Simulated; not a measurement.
# KH4, BLYP: a self-consistent calculation at fixed positions

Program: an electronic-structure code (development build), plane waves with its own PAW datasets. The system is an isolated atom, molecule or cluster in a periodic box.

## Input

Lengths are in Å, energies in eV and positions fractional. Keys for the starting density, mixing and convergence are left out.

```yaml
crystal:
  lattice:
    - [13.693767, 0.0, 0.0]
    - [0.0, 13.693767, 0.0]
    - [0.0, 0.0, 13.693767]
  atoms:
    - { symbol: K, position: [0.5, 0.5, 0.5] }
    - { symbol: H, position: [0.589301668, 0.589301668, 0.589301668] }
    - { symbol: H, position: [0.589301668, 0.410698332, 0.410698332] }
    - { symbol: H, position: [0.410698332, 0.589301668, 0.410698332] }
    - { symbol: H, position: [0.410698332, 0.410698332, 0.589301668] }
kpoints:
  mp_grid: { grid: [1, 1, 1], shift: [0.0, 0.0, 0.0] }
magnetization:
  spin_polarized: false
scf:
  occupations: { method: cold, width: 0.0144 }
  lower_state_search: "off"
hamiltonian:
  pseudopotentials: { kind: paw }
  xc: blyp
total_charge: -1
basis:
  ecutwfc: 420
```

## Result

- Free energy: -1602.0510 eV per cell, -320.4102 eV per atom (its zero depends on the PAW datasets)
- Energy extrapolated to zero smearing: -1602.0475 eV per cell
- Valence electrons: 14
- k-points at the start of the run: 1
- Spin: not polarised

Electrons near each atom are the smooth valence density's integral over a sphere (radii in Å: K 1.40, H 0.66). The spheres may overlap, only waves up to 11 Å⁻¹ are summed, and the values aren't ionic charges.

| Atom | Electrons |
|---|---|
| K 1 | 7.97 |
| H 2 | 0.55 |
| H 3 | 0.55 |
| H 4 | 0.55 |
| H 5 | 0.55 |

Long-wave Fourier components of the smooth valence density, as its integral over the cell times exp(-iG·r), in electrons:

| h k l | d, Å | Re | Im |
|---|---|---|---|
| 0 0 1 | 13.694 | -12.7 | 0.00 |
| 0 1 0 | 13.694 | -12.7 | 0.00 |
| 1 0 0 | 13.694 | -12.7 | 0.00 |
| 0 1 1 | 9.683 | 11.6 | 0.00 |
| 0 1 -1 | 9.683 | 11.6 | 0.00 |
| 1 0 1 | 9.683 | 11.6 | 0.00 |
| 1 0 -1 | 9.683 | 11.6 | 0.00 |
| 1 1 0 | 9.683 | 11.6 | 0.00 |
| 1 -1 0 | 9.683 | 11.6 | 0.00 |
| 1 1 1 | 7.906 | -10.7 | -0.80 |
| 1 1 -1 | 7.906 | -10.7 | 0.80 |
| 1 -1 1 | 7.906 | -10.7 | 0.80 |
| 1 -1 -1 | 7.906 | -10.7 | -0.80 |
| 0 0 2 | 6.847 | 9.48 | 0.00 |

This state isn't known to be the ground state.
